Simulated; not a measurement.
# MoO6CoSr2, PBE: a self-consistent calculation at fixed positions

Program: an electronic-structure code (development build), plane waves with its own PAW datasets. The cell matches entry 1541625 of the Crystallography Open Database, at 0.998 times its volume per atom.

## Input

Lengths are in Å, energies in eV and positions fractional. Keys for the starting density, mixing and convergence are left out.

```yaml
crystal:
  lattice:
    - [0.0, 3.956282, 3.956282]
    - [3.956282, 0.0, 3.956282]
    - [3.956282, 3.956282, 0.0]
  atoms:
    - { symbol: Mo, position: [0.0, 0.0, 0.0] }
    - { symbol: O, position: [0.75, 0.25, 0.25] }
    - { symbol: O, position: [0.25, 0.75, 0.25] }
    - { symbol: O, position: [0.25, 0.75, 0.75] }
    - { symbol: O, position: [0.75, 0.25, 0.75] }
    - { symbol: O, position: [0.25, 0.25, 0.75] }
    - { symbol: O, position: [0.75, 0.75, 0.25] }
    - { symbol: Co, position: [0.5, 0.5, 0.5] }
    - { symbol: Sr, position: [0.25, 0.25, 0.25] }
    - { symbol: Sr, position: [0.75, 0.75, 0.75] }
kpoints:
  mp_grid: { grid: [4, 4, 4], shift: [0.0, 0.0, 0.0] }
magnetization:
  spin_polarized: false
scf:
  occupations: { method: fermi_dirac, width: 0.1306 }
  lower_state_search: "off"
hamiltonian:
  pseudopotentials: { kind: paw }
  xc: pbe
basis:
  ecutwfc: 420
```

## Result

- Free energy: -20582.2186 eV per cell, -2058.2219 eV per atom (its zero depends on the PAW datasets)
- Energy extrapolated to zero smearing: -20582.0932 eV per cell
- Valence electrons: 87
- k-points at the start of the run: 8
- Spin: not polarised

Electrons near each atom are the smooth valence density's integral over a sphere (radii in Å: Mo 1.40, O 0.95, Co 1.39, Sr 1.40). The spheres may overlap, only waves up to 11 Å⁻¹ are summed, and the values aren't ionic charges.

| Atom | Electrons |
|---|---|
| Mo 1 | 13.31 |
| O 2 | 5.69 |
| O 3 | 5.69 |
| O 4 | 5.69 |
| O 5 | 5.69 |
| O 6 | 5.69 |
| O 7 | 5.69 |
| Co 8 | 17.23 |
| Sr 9 | 8.02 |
| Sr 10 | 8.02 |

Long-wave Fourier components of the smooth valence density, as its integral over the cell times exp(-iG·r), in electrons:

| h k l | d, Å | Re | Im |
|---|---|---|---|
| 0 0 1 | 4.568 | -4.28 | 0.00 |
| 0 1 0 | 4.568 | -4.28 | 0.00 |
| 1 0 0 | 4.568 | -4.28 | 0.00 |
| 1 1 1 | 4.568 | -4.28 | 0.00 |
| 0 1 1 | 3.956 | 21.5 | 0.00 |
| 1 0 1 | 3.956 | 21.5 | 0.00 |
| 1 1 0 | 3.956 | 21.5 | 0.00 |
| 1 1 2 | 2.797 | 18.9 | 0.00 |
| 1 2 1 | 2.797 | 18.9 | 0.00 |
| 1 -1 0 | 2.797 | 18.9 | 0.00 |
| 2 1 1 | 2.797 | 18.9 | 0.00 |
| 0 1 -1 | 2.797 | 18.9 | 0.00 |
| 1 0 -1 | 2.797 | 18.9 | 0.00 |
| 1 2 0 | 2.386 | -5.22 | 0.00 |

This state isn't known to be the ground state.
